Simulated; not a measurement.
# Ta2O5, r2SCAN: a self-consistent calculation at fixed positions

Program: an electronic-structure code (development build), plane waves with its own PAW datasets. The cell is strained, with displaced atoms. It was generated, and needn't be a real material.

## Input

Lengths are in Å, energies in eV and positions fractional. Keys for the starting density, mixing and convergence are left out.

```yaml
crystal:
  lattice:
    - [2.59142805, 2.36937073, -0.00151822]
    - [2.60707705, -2.38677176, 0.04990244]
    - [1.76739018, 0.05475908, -5.47589467]
  atoms:
    - { symbol: Ta, position: [0.21393262, 0.21729089, 0.73398905] }
    - { symbol: Ta, position: [0.77729764, 0.77728022, 0.26465756] }
    - { symbol: O, position: [0.36853217, 0.02184982, 0.0658461] }
    - { symbol: O, position: [0.9703874, 0.65379509, 0.933452] }
    - { symbol: O, position: [0.77750072, 0.41867163, 0.67817781] }
    - { symbol: O, position: [0.59240198, 0.24208501, 0.32566061] }
    - { symbol: O, position: [0.19793223, 0.80482791, 0.4981261] }
kpoints:
  mp_grid: { grid: [5, 5, 4], shift: [0.5, 0.5, 0.0] }
magnetization:
  spin_polarized: false
scf:
  occupations: { method: fermi_dirac }
  lower_state_search: "off"
hamiltonian:
  pseudopotentials: { kind: paw }
  xc: r2scan
basis:
  ecutwfc: 500
```

## Result

- Free energy: -22733.6779 eV per cell, -3247.6683 eV per atom (its zero depends on the PAW datasets)
- Energy extrapolated to zero smearing: -22733.6777 eV per cell
- Valence electrons: 56
- k-points at the start of the run: 51
- Spin: not polarised

Electrons near each atom are the smooth valence density's integral over a sphere (radii in Å: Ta 1.40, O 0.95). The spheres may overlap, only waves up to 11 Å⁻¹ are summed, and the values aren't ionic charges.

| Atom | Electrons |
|---|---|
| Ta 1 | 11.96 |
| Ta 2 | 11.90 |
| O 3 | 5.81 |
| O 4 | 5.84 |
| O 5 | 6.03 |
| O 6 | 5.99 |
| O 7 | 5.84 |

Long-wave Fourier components of the smooth valence density, as its integral over the cell times exp(-iG·r), in electrons:

| h k l | d, Å | Re | Im |
|---|---|---|---|
| 0 0 1 | 5.491 | -2.19 | 0.00 |
| 0 1 0 | 3.455 | 2.46 | 0.73 |
| 1 0 0 | 3.411 | 2.67 | 0.23 |
| 1 0 1 | 3.235 | 10.7 | 6.69 |
| 0 1 1 | 3.216 | 11.2 | -4.88 |
| 0 0 2 | 2.746 | -6.39 | 0.15 |
| 0 1 -1 | 2.700 | -6.15 | 7.63 |
| 1 0 -1 | 2.647 | -6.73 | -7.84 |
| 1 1 1 | 2.566 | -1.90 | 0.06 |
| 1 1 0 | 2.481 | -7.83 | -0.56 |
| 1 0 2 | 2.415 | -1.63 | -7.37 |
| 0 1 2 | 2.384 | -0.52 | 7.19 |
| 1 -1 0 | 2.378 | -1.77 | -14.8 |
| 1 -1 1 | 2.199 | 0.70 | -0.93 |

This state isn't known to be the ground state.
